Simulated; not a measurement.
# SrSnHGa, LDA: a self-consistent calculation at fixed positions

Program: an electronic-structure code (development build), plane waves with its own PAW datasets. The cell is strained, with displaced atoms. It was generated, and needn't be a real material.

## Input

Lengths are in Å, energies in eV and positions fractional. Keys for the starting density, mixing and convergence are left out.

```yaml
crystal:
  lattice:
    - [4.569064, -0.087321, -0.022701]
    - [-2.360154, 4.080209, 0.046167]
    - [-0.026288, 0.046554, 5.405243]
  atoms:
    - { symbol: Sr, position: [0.013208, 0.028732, 0.991127] }
    - { symbol: Sn, position: [0.332881, 0.70498, 0.403487] }
    - { symbol: H, position: [0.643247, 0.328558, 0.947797] }
    - { symbol: Ga, position: [0.662257, 0.336732, 0.57982] }
kpoints:
  mp_grid: { grid: [5, 5, 4], shift: [0.0, 0.0, 0.0] }
magnetization:
  spin_polarized: false
scf:
  occupations: { method: fermi_dirac }
  lower_state_search: "off"
hamiltonian:
  pseudopotentials: { kind: paw }
  xc: lda
basis:
  ecutwfc: 420
```

## Result

- Free energy: -13047.8775 eV per cell, -3261.9694 eV per atom (its zero depends on the PAW datasets)
- Energy extrapolated to zero smearing: -13047.8693 eV per cell
- Valence electrons: 38
- k-points at the start of the run: 51
- Spin: not polarised

Electrons near each atom are the smooth valence density's integral over a sphere (radii in Å: Sr 1.40, Sn 1.40, H 0.66, Ga 1.40). The spheres may overlap, only waves up to 11 Å⁻¹ are summed, and the values aren't ionic charges.

| Atom | Electrons |
|---|---|
| Sr 1 | 7.98 |
| Sn 2 | 12.27 |
| H 3 | 0.58 |
| Ga 4 | 11.93 |

Long-wave Fourier components of the smooth valence density, as its integral over the cell times exp(-iG·r), in electrons:

| h k l | d, Å | Re | Im |
|---|---|---|---|
| 0 0 1 | 5.404 | -11.3 | -0.43 |
| 1 -1 0 | 4.040 | -6.08 | -2.14 |
| 0 1 0 | 4.034 | -2.64 | -1.00 |
| 1 0 0 | 3.911 | -4.96 | 0.27 |
| 1 -1 -1 | 3.262 | 5.66 | 0.48 |
| 0 1 1 | 3.259 | 19.9 | -2.10 |
| 1 -1 1 | 3.210 | 21.1 | 3.63 |
| 0 1 -1 | 3.207 | 1.91 | -0.45 |
| 1 0 1 | 3.169 | 3.97 | -0.56 |
| 1 0 -1 | 3.168 | 20.4 | -0.98 |
| 0 0 2 | 2.702 | 11.7 | 0.50 |
| 1 -2 0 | 2.357 | 17.1 | 4.45 |
| 2 -1 0 | 2.283 | 17.1 | 2.27 |
| 1 1 0 | 2.280 | 17.0 | -2.09 |

This state isn't known to be the ground state.
